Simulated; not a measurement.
# Sc4Ga4, a composed functional: a self-consistent calculation at fixed positions

Program: an electronic-structure code (development build), plane waves with its own PAW datasets. The cell is strained, with displaced atoms. It was generated, and needn't be a real material.

## Input

Lengths are in Å, energies in eV and positions fractional. Keys for the starting density, mixing and convergence are left out.

```yaml
crystal:
  lattice:
    - [4.198003, -0.00444, 0.010397]
    - [2.094565, -5.280978, -4.10105]
    - [-2.114703, 5.197587, -4.002204]
  atoms:
    - { symbol: Sc, position: [0.135238, 0.70848, 0.007697] }
    - { symbol: Sc, position: [0.169001, 0.226254, 0.480578] }
    - { symbol: Sc, position: [0.864087, 0.759922, 0.496712] }
    - { symbol: Sc, position: [0.851705, 0.253202, 0.999046] }
    - { symbol: Ga, position: [0.347885, 0.475059, 0.271355] }
    - { symbol: Ga, position: [0.441389, 0.930568, 0.779927] }
    - { symbol: Ga, position: [0.606165, 0.030775, 0.207732] }
    - { symbol: Ga, position: [0.598148, 0.538833, 0.709033] }
kpoints:
  mp_grid: { grid: [3, 2, 2], shift: [0, 0, 0] }
magnetization:
  spin_polarized: false
scf:
  occupations: { method: gaussian, width: 0.0765 }
hamiltonian:
  pseudopotentials: { kind: paw }
  xc:
    exchange: pbe
    correlation: pbe
    exx: [{ coeff: 0.302, omega: 1.088 }, { coeff: 0.081 }]
basis:
  ecutwfc: 420
```

## Result

The hybrid ran on the mesh above. Its free energy and density were then corrected to a 5×3×3 mesh, by adding the change that a PBE run showed between the two meshes.

- Free energy: -23681.6366 eV per cell, -2960.2046 eV per atom (its zero depends on the PAW datasets)
- Valence electrons: 96
- k-points at the start of the run: 8
- Spin: not polarised

Electrons near each atom are the smooth valence density's integral over a sphere (radii in Å: Sc 1.40, Ga 1.40). The spheres may overlap, only waves up to 11 Å⁻¹ are summed, and the values aren't ionic charges.

| Atom | Electrons |
|---|---|
| Sc 1 | 9.38 |
| Sc 2 | 9.30 |
| Sc 3 | 9.34 |
| Sc 4 | 9.30 |
| Ga 5 | 12.13 |
| Ga 6 | 12.12 |
| Ga 7 | 12.07 |
| Ga 8 | 12.10 |

Long-wave Fourier components of the smooth valence density, as its integral over the cell times exp(-iG·r), in electrons:

| h k l | d, Å | Re | Im |
|---|---|---|---|
| 0 1 0 | 6.473 | -1.48 | 3.55 |
| 0 0 1 | 6.345 | 0.79 | -1.83 |
| 0 1 -1 | 5.236 | 16.6 | -0.35 |
| 0 1 1 | 4.051 | -6.14 | -0.76 |
| 1 1 -1 | 3.900 | -15.4 | 0.23 |
| 1 0 0 | 3.894 | -13.9 | -0.34 |
| 1 0 -1 | 3.735 | 5.16 | 6.34 |
| 1 1 0 | 3.720 | -3.73 | 4.14 |
| 0 2 0 | 3.237 | 7.23 | -2.00 |
| 0 2 -1 | 3.230 | 4.47 | 1.40 |
| 0 1 -2 | 3.182 | -0.57 | -3.65 |
| 0 0 2 | 3.172 | -8.37 | -2.17 |
| 1 -1 0 | 3.052 | -2.26 | 7.32 |
| 1 2 -1 | 3.049 | -1.26 | -4.48 |

This state isn't known to be the ground state.
